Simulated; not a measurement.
# BiNK3, PBE: a self-consistent calculation at fixed positions

Program: an electronic-structure code (development build), plane waves with its own PAW datasets. The cell is a known structure type with other elements put in, at an estimated volume. It was generated, and needn't be a real material.

## Input

Lengths are in Å, energies in eV and positions fractional. Keys for the starting density, mixing and convergence are left out.

```yaml
crystal:
  lattice:
    - [5.369553, 0.0, 0.0]
    - [0.0, 5.369553, 0.0]
    - [0.0, 0.0, 5.369553]
  atoms:
    - { symbol: Bi, position: [0.5, 0.5, 0.5] }
    - { symbol: "N", position: [0.0, 0.0, 0.0] }
    - { symbol: K, position: [0.0, 0.5, 0.5] }
    - { symbol: K, position: [0.5, 0.0, 0.5] }
    - { symbol: K, position: [0.5, 0.5, 0.0] }
kpoints:
  mp_grid: { grid: [4, 4, 4], shift: [0.0, 0.0, 0.0] }
magnetization:
  spin_polarized: false
scf:
  occupations: { method: fermi_dirac }
  lower_state_search: "off"
hamiltonian:
  pseudopotentials: { kind: paw }
  xc: pbe
basis:
  ecutwfc: 420
```

## Result

- Free energy: -17384.1821 eV per cell, -3476.8364 eV per atom (its zero depends on the PAW datasets)
- Energy extrapolated to zero smearing: -17384.0066 eV per cell
- Valence electrons: 47
- k-points at the start of the run: 10
- Spin: not polarised

Electrons near each atom are the smooth valence density's integral over a sphere (radii in Å: Bi 1.40, N 1.02, K 1.40). The spheres may overlap, only waves up to 11 Å⁻¹ are summed, and the values aren't ionic charges.

| Atom | Electrons |
|---|---|
| Bi 1 | 13.34 |
| N 2 | 4.23 |
| K 3 | 8.07 |
| K 4 | 8.07 |
| K 5 | 8.07 |

Long-wave Fourier components of the smooth valence density, as its integral over the cell times exp(-iG·r), in electrons:

| h k l | d, Å | Re | Im |
|---|---|---|---|
| 0 0 1 | 5.370 | -14.7 | 0.00 |
| 0 1 0 | 5.370 | -14.7 | 0.00 |
| 1 0 0 | 5.370 | -14.7 | 0.00 |
| 0 1 1 | 3.797 | 8.03 | 0.00 |
| 0 1 -1 | 3.797 | 8.03 | 0.00 |
| 1 0 1 | 3.797 | 8.03 | 0.00 |
| 1 0 -1 | 3.797 | 8.03 | 0.00 |
| 1 1 0 | 3.797 | 8.03 | 0.00 |
| 1 -1 0 | 3.797 | 8.03 | 0.00 |
| 1 1 1 | 3.100 | 10.8 | 0.00 |
| 1 1 -1 | 3.100 | 10.8 | 0.00 |
| 1 -1 1 | 3.100 | 10.8 | 0.00 |
| 1 -1 -1 | 3.100 | 10.8 | 0.00 |
| 0 0 2 | 2.685 | 23.4 | 0.00 |

This state isn't known to be the ground state.
